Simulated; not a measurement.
# B3LiCa4N6, PBE: a self-consistent calculation at fixed positions

Program: an electronic-structure code (development build), plane waves with its own PAW datasets. The cell is strained, with displaced atoms. It was generated, and needn't be a real material.

## Input

Lengths are in Å, energies in eV and positions fractional. Keys for the starting density, mixing and convergence are left out.

```yaml
crystal:
  lattice:
    - [-3.449906, 3.381361, 3.604778]
    - [3.44232, -3.343823, 3.559653]
    - [3.573724, 3.467641, -3.567239]
  atoms:
    - { symbol: B, position: [0.998702, 0.518189, 0.52364] }
    - { symbol: B, position: [0.46931, 0.984488, 0.485607] }
    - { symbol: B, position: [0.490636, 0.508453, 0.011132] }
    - { symbol: Li, position: [9.7e-05, 0.025451, 0.991711] }
    - { symbol: Ca, position: [0.487435, 0.49874, 0.499493] }
    - { symbol: Ca, position: [0.505216, 0.988294, 0.990268] }
    - { symbol: Ca, position: [0.002558, 0.99571, 0.497655] }
    - { symbol: Ca, position: [0.025128, 0.502829, 0.017208] }
    - { symbol: "N", position: [0.994357, 0.309011, 0.299913] }
    - { symbol: "N", position: [0.32239, 0.018196, 0.325985] }
    - { symbol: "N", position: [0.986511, 0.686456, 0.679915] }
    - { symbol: "N", position: [0.663049, 0.989454, 0.679361] }
    - { symbol: "N", position: [0.323761, 0.329391, 0.015112] }
    - { symbol: "N", position: [0.695859, 0.690657, 0.01895] }
kpoints:
  mp_grid: { grid: [4, 4, 4], shift: [0.5, 0.0, 0.0] }
magnetization:
  spin_polarized: false
scf:
  occupations: { method: fermi_dirac }
  lower_state_search: "off"
hamiltonian:
  pseudopotentials: { kind: paw }
  xc: pbe
basis:
  ecutwfc: 420
```

## Result

- Free energy: -10256.9351 eV per cell, -732.6382 eV per atom (its zero depends on the PAW datasets)
- Energy extrapolated to zero smearing: -10256.9351 eV per cell
- Valence electrons: 82
- k-points at the start of the run: 32
- Spin: not polarised

Electrons near each atom are the smooth valence density's integral over a sphere (radii in Å: B 1.15, Li 1.40, Ca 1.40, N 1.02). The spheres may overlap, only waves up to 11 Å⁻¹ are summed, and the values aren't ionic charges.

| Atom | Electrons |
|---|---|
| B 1 | 4.62 |
| B 2 | 5.28 |
| B 3 | 4.72 |
| Li 4 | 3.27 |
| Ca 5 | 8.59 |
| Ca 6 | 8.59 |
| Ca 7 | 8.56 |
| Ca 8 | 8.61 |
| N 9 | 4.95 |
| N 10 | 5.35 |
| N 11 | 5.33 |
| N 12 | 5.16 |
| N 13 | 5.26 |
| N 14 | 5.09 |

Long-wave Fourier components of the smooth valence density, as its integral over the cell times exp(-iG·r), in electrons:

| h k l | d, Å | Re | Im |
|---|---|---|---|
| 1 0 -1 | 5.018 | 2.69 | 1.14 |
| 0 1 0 | 5.005 | 2.12 | 1.01 |
| 0 0 1 | 4.988 | 1.94 | -1.57 |
| 1 0 0 | 4.976 | 1.41 | -1.60 |
| 0 1 -1 | 4.923 | 2.15 | -1.74 |
| 1 -1 0 | 4.813 | 2.65 | 1.88 |
| 1 1 -1 | 3.582 | -8.14 | 0.62 |
| 1 -1 -1 | 3.506 | -8.64 | 3.79 |
| 1 -1 1 | 3.423 | -7.80 | 2.02 |
| 1 1 0 | 2.918 | -10.7 | 1.11 |
| 1 1 -2 | 2.901 | -8.59 | -0.50 |
| 0 1 1 | 2.900 | -10.9 | 0.83 |
| 1 0 -2 | 2.894 | -10.2 | 0.14 |
| 2 0 -1 | 2.886 | -10.0 | -3.39 |

This state isn't known to be the ground state.
